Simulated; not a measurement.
# Re3Ca3Sr6O18, LDA: a self-consistent calculation at fixed positions

Program: an electronic-structure code (development build), plane waves with its own PAW datasets. The cell is a slab in vacuum. It was generated, and needn't be a real material.

## Input

Lengths are in Å, energies in eV and positions fractional. Keys for the starting density, mixing and convergence are left out.

```yaml
crystal:
  lattice:
    - [5.837213, 0.0, 0.0]
    - [-2.904484, 4.938461, 0.0]
    - [0.0, 0.0, 30.0646178]
  atoms:
    - { symbol: Re, position: [0.121949, 0.881516, 0.32562252] }
    - { symbol: Re, position: [0.454881, 0.576746, 0.48011797] }
    - { symbol: Re, position: [0.778674, 0.251012, 0.64099065] }
    - { symbol: Ca, position: [0.783258, 0.217143, 0.40271587] }
    - { symbol: Ca, position: [0.130306, 0.907005, 0.56100336] }
    - { symbol: Ca, position: [0.44639, 0.590135, 0.71727564] }
    - { symbol: Sr, position: [0.476167, 0.555766, 0.36427563] }
    - { symbol: Sr, position: [0.775017, 0.23345, 0.52078013] }
    - { symbol: Sr, position: [0.115669, 0.933516, 0.67810267] }
    - { symbol: Sr, position: [0.781813, 0.221143, 0.28393032] }
    - { symbol: Sr, position: [0.12472, 0.902963, 0.44189147] }
    - { symbol: Sr, position: [0.460653, 0.572165, 0.59873726] }
    - { symbol: O, position: [0.94361, 0.052676, 0.36396424] }
    - { symbol: O, position: [0.288362, 0.739035, 0.51886607] }
    - { symbol: O, position: [0.621933, 0.425776, 0.67704009] }
    - { symbol: O, position: [0.454747, 0.053215, 0.36269055] }
    - { symbol: O, position: [0.803812, 0.747002, 0.51949148] }
    - { symbol: O, position: [0.116605, 0.421642, 0.6798927] }
    - { symbol: O, position: [0.284904, 0.719972, 0.28272437] }
    - { symbol: O, position: [0.630515, 0.387733, 0.44244651] }
    - { symbol: O, position: [0.970826, 0.094249, 0.60002854] }
    - { symbol: O, position: [0.800969, 0.715388, 0.2835776] }
    - { symbol: O, position: [0.125784, 0.399747, 0.44376858] }
    - { symbol: O, position: [0.455493, 0.070355, 0.59859389] }
    - { symbol: O, position: [0.285715, 0.220366, 0.2842681] }
    - { symbol: O, position: [0.639145, 0.899099, 0.44256878] }
    - { symbol: O, position: [0.95185, 0.581881, 0.59662882] }
    - { symbol: O, position: [0.954178, 0.56032, 0.36208714] }
    - { symbol: O, position: [0.292713, 0.241821, 0.52078013] }
    - { symbol: O, position: [0.606048, 0.913678, 0.67837183] }
kpoints:
  mp_grid: { grid: [4, 4, 1], shift: [0.5, 0.5, 0.0] }
magnetization:
  spin_polarized: false
scf:
  occupations: { method: gaussian, width: 0.1186 }
  lower_state_search: "off"
hamiltonian:
  pseudopotentials: { kind: paw }
  xc: lda
efield:
  axis: 3
  dipole_correction: true
  amplitude: 0.243
basis:
  ecutwfc: 420
```

## Result

- Free energy: -67819.6671 eV per cell, -2260.6556 eV per atom (its zero depends on the PAW datasets)
- Energy extrapolated to zero smearing: -67819.6255 eV per cell
- Valence electrons: 243
- k-points at the start of the run: 8
- Spin: not polarised

Electrons near each atom are the smooth valence density's integral over a sphere (radii in Å: Re 1.40, Ca 1.40, Sr 1.40, O 0.95). The spheres may overlap, only waves up to 11 Å⁻¹ are summed, and the values aren't ionic charges.

| Atom | Electrons |
|---|---|
| Re 1 | 13.80 |
| Re 2 | 13.84 |
| Re 3 | 13.76 |
| Ca 4 | 9.78 |
| Ca 5 | 9.84 |
| Ca 6 | 9.17 |
| Sr 7 | 7.97 |
| Sr 8 | 7.97 |
| Sr 9 | 7.96 |
| Sr 10 | 7.91 |
| Sr 11 | 7.98 |
| Sr 12 | 7.97 |
| O 13 | 5.63 |
| O 14 | 5.63 |
| O 15 | 5.65 |
| O 16 | 5.66 |
| O 17 | 5.60 |
| O 18 | 5.63 |
| O 19 | 5.46 |
| O 20 | 5.62 |
| O 21 | 5.58 |
| O 22 | 5.48 |
| O 23 | 5.63 |
| O 24 | 5.63 |
| O 25 | 5.46 |
| O 26 | 5.69 |
| O 27 | 5.63 |
| O 28 | 5.68 |
| O 29 | 5.62 |
| O 30 | 5.66 |

Long-wave Fourier components of the smooth valence density, as its integral over the cell times exp(-iG·r), in electrons:

| h k l | d, Å | Re | Im |
|---|---|---|---|
| 0 0 1 | 30.065 | -163 | -9.35 |
| 0 0 2 | 15.032 | 14.3 | 1.79 |
| 0 0 3 | 10.021 | 52.0 | 8.95 |
| 0 0 4 | 7.516 | -13.4 | -2.13 |
| 0 0 5 | 6.013 | -31.7 | -12.6 |
| 1 0 0 | 5.032 | -0.82 | 0.93 |
| 1 -1 0 | 5.019 | -2.44 | -2.19 |
| 0 0 6 | 5.011 | 20.0 | 10.8 |
| 1 0 1 | 4.963 | -3.18 | -11.8 |
| 1 0 -1 | 4.963 | 5.67 | 8.33 |
| 1 -1 1 | 4.950 | -10.8 | 1.44 |
| 1 -1 -1 | 4.950 | 13.3 | 0.35 |
| 0 1 0 | 4.939 | 0.35 | 1.63 |
| 0 1 1 | 4.873 | 5.41 | -10.0 |

This state isn't known to be the ground state.
